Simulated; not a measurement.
# Ga3Nb, PBE: a self-consistent calculation at fixed positions

Program: an electronic-structure code (development build), plane waves with its own PAW datasets. The cell is strained, with displaced atoms. It was generated, and needn't be a real material.

## Input

Lengths are in Å, energies in eV and positions fractional. Keys for the starting density, mixing and convergence are left out.

```yaml
crystal:
  lattice:
    - [0.006072, 3.77797, 0.107369]
    - [3.75238, 0.006072, -0.088155]
    - [1.980384, 1.768816, -4.234361]
  atoms:
    - { symbol: Ga, position: [0.441366, 0.569562, 0.990083] }
    - { symbol: Ga, position: [0.734215, 0.328047, 0.560324] }
    - { symbol: Ga, position: [0.297036, 0.806771, 0.460188] }
    - { symbol: Nb, position: [0.983002, 0.981775, 0.008116] }
kpoints:
  mp_grid: { grid: [5, 5, 4], shift: [0.0, 0.5, 0.5] }
magnetization:
  spin_polarized: false
scf:
  occupations: { method: gaussian, width: 0.019 }
  lower_state_search: "off"
hamiltonian:
  pseudopotentials: { kind: paw }
  xc: pbe
basis:
  ecutwfc: 420
```

## Result

- Free energy: -15901.0725 eV per cell, -3975.2681 eV per atom (its zero depends on the PAW datasets)
- Energy extrapolated to zero smearing: -15901.0725 eV per cell
- Valence electrons: 52
- k-points at the start of the run: 50
- Spin: not polarised

Electrons near each atom are the smooth valence density's integral over a sphere (radii in Å: Ga 1.40, Nb 1.40). The spheres may overlap, only waves up to 11 Å⁻¹ are summed, and the values aren't ionic charges.

| Atom | Electrons |
|---|---|
| Ga 1 | 12.58 |
| Ga 2 | 12.45 |
| Ga 3 | 12.38 |
| Nb 4 | 11.67 |

Long-wave Fourier components of the smooth valence density, as its integral over the cell times exp(-iG·r), in electrons:

| h k l | d, Å | Re | Im |
|---|---|---|---|
| 0 0 1 | 4.235 | -0.37 | 1.48 |
| 1 0 0 | 3.523 | -5.00 | -2.32 |
| 0 1 1 | 3.490 | 5.31 | 0.72 |
| 1 0 1 | 3.375 | -3.28 | -3.23 |
| 0 1 0 | 3.370 | -2.27 | 5.54 |
| 1 1 1 | 2.667 | 0.44 | 10.2 |
| 1 -1 0 | 2.652 | -3.77 | 0.81 |
| 1 -1 -1 | 2.327 | 22.5 | 10.4 |
| 1 0 -1 | 2.326 | 4.92 | -1.87 |
| 0 1 2 | 2.309 | -11.1 | 7.66 |
| 1 1 0 | 2.264 | 25.1 | -7.04 |
| 1 1 2 | 2.250 | 22.6 | -7.09 |
| 0 1 -1 | 2.206 | -5.72 | 5.57 |
| 1 0 2 | 2.201 | 3.79 | -4.96 |

This state isn't known to be the ground state.
